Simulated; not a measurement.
# NiN2C3S2, LDA +U: a self-consistent calculation at fixed positions

Program: an electronic-structure code (development build), plane waves with its own PAW datasets. The cell is a crystal's, with a point defect. It was generated, and needn't be a real material.

## Input

Lengths are in Å, energies in eV and positions fractional. Keys for the starting density, mixing and convergence are left out.

```yaml
crystal:
  lattice:
    - [0.008663, 3.742775, 0.041341]
    - [5.5328, -1.858811, -0.033314]
    - [1.968271, -0.062699, -6.141397]
  atoms:
    - { symbol: Ni, position: [0.003079, 0.997461, 0.004528] }
    - { symbol: "N", position: [0.869952, 0.729738, 0.834112] }
    - { symbol: "N", position: [0.12916, 0.267519, 0.16613] }
    - { symbol: C, position: [0.765136, 0.53501, 0.786595] }
    - { symbol: C, position: [0.237712, 0.475455, 0.208332] }
    - { symbol: S, position: [0.617562, 0.247487, 0.742534] }
    - { symbol: S, position: [0.380826, 0.760562, 0.252357] }
    - { symbol: C, position: [0.920962, 0.01918, 0.536337] }
kpoints:
  mp_grid: { grid: [5, 4, 3], shift: [0.0, 0.5, 0.5] }
magnetization:
  spin_polarized: true
scf:
  occupations: { method: fermi_dirac }
hamiltonian:
  pseudopotentials: { kind: paw }
  xc: lda
  hubbard:
    projectors: all-electron-ortho-atomic
    sites:
      - { species: Ni, l: d, u_eff: 4.46 }
      - { species: "N", l: p, u_eff: 0.0 }
    v: [{ species: [Ni, "N"], l: [d, p], v: 0.92, r_cut: 2.483 }]
basis:
  ecutwfc: 420
```

## Result

- Free energy: -8977.1595 eV per cell, -1122.1449 eV per atom (its zero depends on the PAW datasets)
- Energy extrapolated to zero smearing: -8977.1197 eV per cell
- Valence electrons: 52
- k-points at the start of the run: 30
- Spin: collinear
- Total spin moment of the cell: about 0.0 μB

Electrons near each atom are the smooth valence density's integral over a sphere (radii in Å: Ni 1.38, N 1.02, C 1.06, S 1.32). The spheres may overlap, only waves up to 11 Å⁻¹ are summed, and the values aren't ionic charges. The spin moments are the program's own, from other spheres that don't overlap.

| Atom | Electrons | Spin moment, μB |
|---|---|---|
| Ni 1 | 17.40 | 1.11 |
| N 2 | 5.19 | 0.02 |
| N 3 | 5.06 | 0.03 |
| C 4 | 4.59 | -0.02 |
| C 5 | 4.43 | -0.01 |
| S 6 | 5.46 | 0.03 |
| S 7 | 5.51 | 0.03 |
| C 8 | 2.95 | -0.88 |

Long-wave Fourier components of the smooth valence density, as its integral over the cell times exp(-iG·r), in electrons:

| h k l | d, Å | Re | Im |
|---|---|---|---|
| 0 0 1 | 6.136 | 19.2 | 0.26 |
| 0 1 0 | 5.269 | 12.4 | 0.05 |
| 0 1 1 | 4.791 | 11.1 | 0.75 |
| 1 0 0 | 3.539 | 17.5 | 0.86 |
| 1 -1 0 | 3.514 | 17.3 | 0.77 |
| 0 1 -1 | 3.501 | 11.1 | 0.72 |
| 1 -1 -1 | 3.225 | 1.80 | -1.87 |
| 1 0 1 | 3.181 | 1.81 | -1.36 |
| 0 1 2 | 3.098 | 13.1 | -1.81 |
| 0 0 2 | 3.068 | 3.28 | -2.02 |
| 1 0 -1 | 2.962 | 25.9 | -1.35 |
| 1 -1 1 | 2.899 | 25.3 | -1.34 |
| 0 2 1 | 2.746 | 12.3 | 0.76 |
| 0 2 0 | 2.634 | 8.02 | -0.17 |

This state isn't known to be the ground state.
